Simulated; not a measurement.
# Dy10Ru4, PBE: a self-consistent calculation at fixed positions

Program: an electronic-structure code (development build), plane waves with its own PAW datasets. The cell matches entry 2106140 of the Crystallography Open Database, at 1.013 times its volume per atom.

## Input

Lengths are in Å, energies in eV and positions fractional. Keys for the starting density, mixing and convergence are left out.

```yaml
crystal:
  lattice:
    - [0.0, 6.317257, 0.0]
    - [7.863051, -3.158628, 0.0]
    - [0.919984, 0.0, -7.231687]
  atoms:
    - { symbol: Dy, position: [0.2094, 0.1864, 0.584] }
    - { symbol: Dy, position: [0.023, 0.8136, 0.916] }
    - { symbol: Dy, position: [0.7906, 0.8136, 0.416] }
    - { symbol: Dy, position: [0.977, 0.1864, 0.084] }
    - { symbol: Ru, position: [0.3989, 0.22, 0.9239] }
    - { symbol: Ru, position: [0.1789, 0.78, 0.5761] }
    - { symbol: Ru, position: [0.6011, 0.78, 0.0761] }
    - { symbol: Ru, position: [0.8211, 0.22, 0.4239] }
    - { symbol: Dy, position: [0.5838, 0.0, 0.75] }
    - { symbol: Dy, position: [0.4162, 0.0, 0.25] }
    - { symbol: Dy, position: [0.7943, 0.4354, 0.6857] }
    - { symbol: Dy, position: [0.3589, 0.5646, 0.8143] }
    - { symbol: Dy, position: [0.2057, 0.5646, 0.3143] }
    - { symbol: Dy, position: [0.6411, 0.4354, 0.1857] }
kpoints:
  mp_grid: { grid: [3, 3, 3], shift: [0.0, 0.5, 0.5] }
magnetization:
  spin_polarized: false
scf:
  occupations: { method: fermi_dirac }
  lower_state_search: "off"
hamiltonian:
  pseudopotentials: { kind: paw }
  xc: pbe
basis:
  ecutwfc: 420
```

## Result

- Free energy: -129536.3395 eV per cell, -9252.5957 eV per atom (its zero depends on the PAW datasets)
- Energy extrapolated to zero smearing: -129532.6305 eV per cell
- Valence electrons: 264
- k-points at the start of the run: 10
- Spin: not polarised

Electrons near each atom are the smooth valence density's integral over a sphere (radii in Å: Dy 1.40, Ru 1.40). The spheres may overlap, only waves up to 11 Å⁻¹ are summed, and the values aren't ionic charges.

| Atom | Electrons |
|---|---|
| Dy 1 | 17.97 |
| Dy 2 | 17.97 |
| Dy 3 | 17.97 |
| Dy 4 | 17.97 |
| Ru 5 | 15.18 |
| Ru 6 | 15.18 |
| Ru 7 | 15.18 |
| Ru 8 | 15.18 |
| Dy 9 | 18.02 |
| Dy 10 | 18.02 |
| Dy 11 | 17.97 |
| Dy 12 | 17.97 |
| Dy 13 | 17.97 |
| Dy 14 | 17.97 |

Long-wave Fourier components of the smooth valence density, as its integral over the cell times exp(-iG·r), in electrons:

| h k l | d, Å | Re | Im |
|---|---|---|---|
| 0 1 0 | 7.800 | 8.97 | 0.00 |
| 1 0 0 | 5.855 | -9.79 | 0.00 |
| 1 -1 0 | 5.855 | -9.79 | 0.00 |
| 1 0 1 | 4.660 | -5.30 | 0.00 |
| 1 -1 -1 | 4.660 | 5.30 | 0.00 |
| 1 0 -1 | 4.449 | -33.0 | 0.00 |
| 1 -1 1 | 4.449 | 33.0 | 0.00 |
| 1 1 0 | 4.015 | 1.82 | 0.00 |
| 1 -2 0 | 4.015 | 1.82 | 0.00 |
| 0 2 0 | 3.900 | -15.0 | 0.00 |
| 1 1 1 | 3.665 | -7.16 | 0.00 |
| 1 -2 -1 | 3.665 | 7.16 | 0.00 |
| 0 0 2 | 3.616 | -13.8 | 0.00 |
| 0 1 2 | 3.451 | -2.57 | 0.00 |

This state isn't known to be the ground state.
